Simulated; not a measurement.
# Pb3Th, r2SCAN: a self-consistent calculation at fixed positions

Program: an electronic-structure code (development build), plane waves with its own PAW datasets. The cell is strained, with displaced atoms. It was generated, and needn't be a real material.

## Input

Lengths are in Å, energies in eV and positions fractional. Keys for the starting density, mixing and convergence are left out.

```yaml
crystal:
  lattice:
    - [4.778067, 0.001717, -0.002897]
    - [0.001717, 4.752258, -0.002807]
    - [-0.002897, -0.002807, 4.767465]
  atoms:
    - { symbol: Pb, position: [0.018482, 0.503995, 0.50591] }
    - { symbol: Pb, position: [0.457229, 0.982749, 0.534766] }
    - { symbol: Pb, position: [0.435459, 0.41044, 0.999222] }
    - { symbol: Th, position: [0.021516, 0.897802, 0.035341] }
kpoints:
  mp_grid: { grid: [4, 4, 4], shift: [0.0, 0.5, 0.0] }
magnetization:
  spin_polarized: false
scf:
  occupations: { method: fermi_dirac }
  lower_state_search: "off"
hamiltonian:
  pseudopotentials: { kind: paw }
  xc: r2scan
basis:
  ecutwfc: 500
```

## Result

- Free energy: -49006.8939 eV per cell, -12251.7235 eV per atom (its zero depends on the PAW datasets)
- Energy extrapolated to zero smearing: -49006.8517 eV per cell
- Valence electrons: 54
- k-points at the start of the run: 32
- Spin: not polarised

Electrons near each atom are the smooth valence density's integral over a sphere (radii in Å: Pb 1.40, Th 1.40). The spheres may overlap, only waves up to 11 Å⁻¹ are summed, and the values aren't ionic charges.

| Atom | Electrons |
|---|---|
| Pb 1 | 12.26 |
| Pb 2 | 12.21 |
| Pb 3 | 12.24 |
| Th 4 | 8.64 |

Long-wave Fourier components of the smooth valence density, as its integral over the cell times exp(-iG·r), in electrons:

| h k l | d, Å | Re | Im |
|---|---|---|---|
| 1 0 0 | 4.778 | -2.18 | -9.29 |
| 0 0 1 | 4.768 | -3.21 | 1.12 |
| 0 1 0 | 4.752 | -3.22 | 0.17 |
| 1 0 -1 | 3.377 | -4.07 | 1.63 |
| 1 0 1 | 3.373 | -3.32 | -3.37 |
| 1 1 0 | 3.371 | -7.32 | 7.21 |
| 1 -1 0 | 3.368 | -5.18 | -5.25 |
| 0 1 -1 | 3.368 | -3.76 | -3.50 |
| 0 1 1 | 3.364 | -2.87 | -2.20 |
| 1 1 -1 | 2.754 | 18.6 | 10.8 |
| 1 -1 -1 | 2.751 | 22.5 | -0.63 |
| 1 -1 1 | 2.751 | 21.9 | -4.94 |
| 1 1 1 | 2.750 | 20.2 | 6.35 |
| 2 0 0 | 2.389 | 16.2 | 5.04 |

This state isn't known to be the ground state.
